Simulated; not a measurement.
# TaS2, PBEsol with spin-orbit coupling: a self-consistent calculation at fixed positions

Program: an electronic-structure code (development build), plane waves with its own PAW datasets. The cell is strained, with displaced atoms. It was generated, and needn't be a real material.

## Input

Lengths are in Å, energies in eV and positions fractional. Keys for the starting density, mixing and convergence are left out.

```yaml
crystal:
  lattice:
    - [3.386385, 0.014436, -0.086732]
    - [-1.68069, 2.954314, 0.020579]
    - [-0.151717, -0.046028, 5.956782]
  atoms:
    - { symbol: Ta, position: [0.991815, 0.962608, 0.990549] }
    - { symbol: S, position: [0.314692, 0.650519, 0.251472] }
    - { symbol: S, position: [0.669966, 0.351114, 0.764586] }
kpoints:
  mp_grid: { grid: [6, 6, 3], shift: [0.0, 0.5, 0.0] }
magnetization:
  noncollinear: true
  spin_orbit: true
scf:
  occupations: { method: cold, width: 0.2145 }
hamiltonian:
  pseudopotentials: { kind: paw_fr }
  xc: pbesol
basis:
  ecutwfc: 420
```

## Result

- Free energy: -11601.2279 eV per cell, -3867.0760 eV per atom (its zero depends on the PAW datasets)
- Energy extrapolated to zero smearing: -11601.2222 eV per cell
- Valence electrons: 25
- k-points at the start of the run: 54
- Spin: spinor wavefunctions, with every site's spin moment under 0.01 μB

Electrons near each atom are the smooth valence density's integral over a sphere (radii in Å: Ta 1.40, S 1.32). The spheres may overlap, only waves up to 11 Å⁻¹ are summed, and the values aren't ionic charges.

| Atom | Electrons |
|---|---|
| Ta 1 | 11.47 |
| S 2 | 5.41 |
| S 3 | 5.63 |

Long-wave Fourier components of the smooth valence density, as its integral over the cell times exp(-iG·r), in electrons:

| h k l | d, Å | Re | Im |
|---|---|---|---|
| 0 0 1 | 5.950 | 11.0 | 0.59 |
| 0 0 2 | 2.975 | 1.32 | 1.29 |
| 0 1 0 | 2.961 | 3.24 | 1.54 |
| 1 0 0 | 2.948 | 4.19 | 0.24 |
| 1 -1 0 | 2.928 | 3.89 | -1.32 |
| 1 0 -1 | 2.698 | 9.44 | 0.33 |
| 0 1 -1 | 2.667 | 2.03 | 0.87 |
| 1 -1 -1 | 2.666 | 1.68 | -1.78 |
| 0 1 1 | 2.635 | 8.36 | 1.43 |
| 1 -1 1 | 2.590 | 8.64 | -0.68 |
| 1 0 1 | 2.588 | 1.77 | 0.61 |
| 1 0 -2 | 2.151 | 5.22 | -0.11 |
| 1 -1 -2 | 2.126 | 4.42 | -1.05 |
| 0 1 -2 | 2.115 | 4.81 | 0.58 |

This state isn't known to be the ground state.
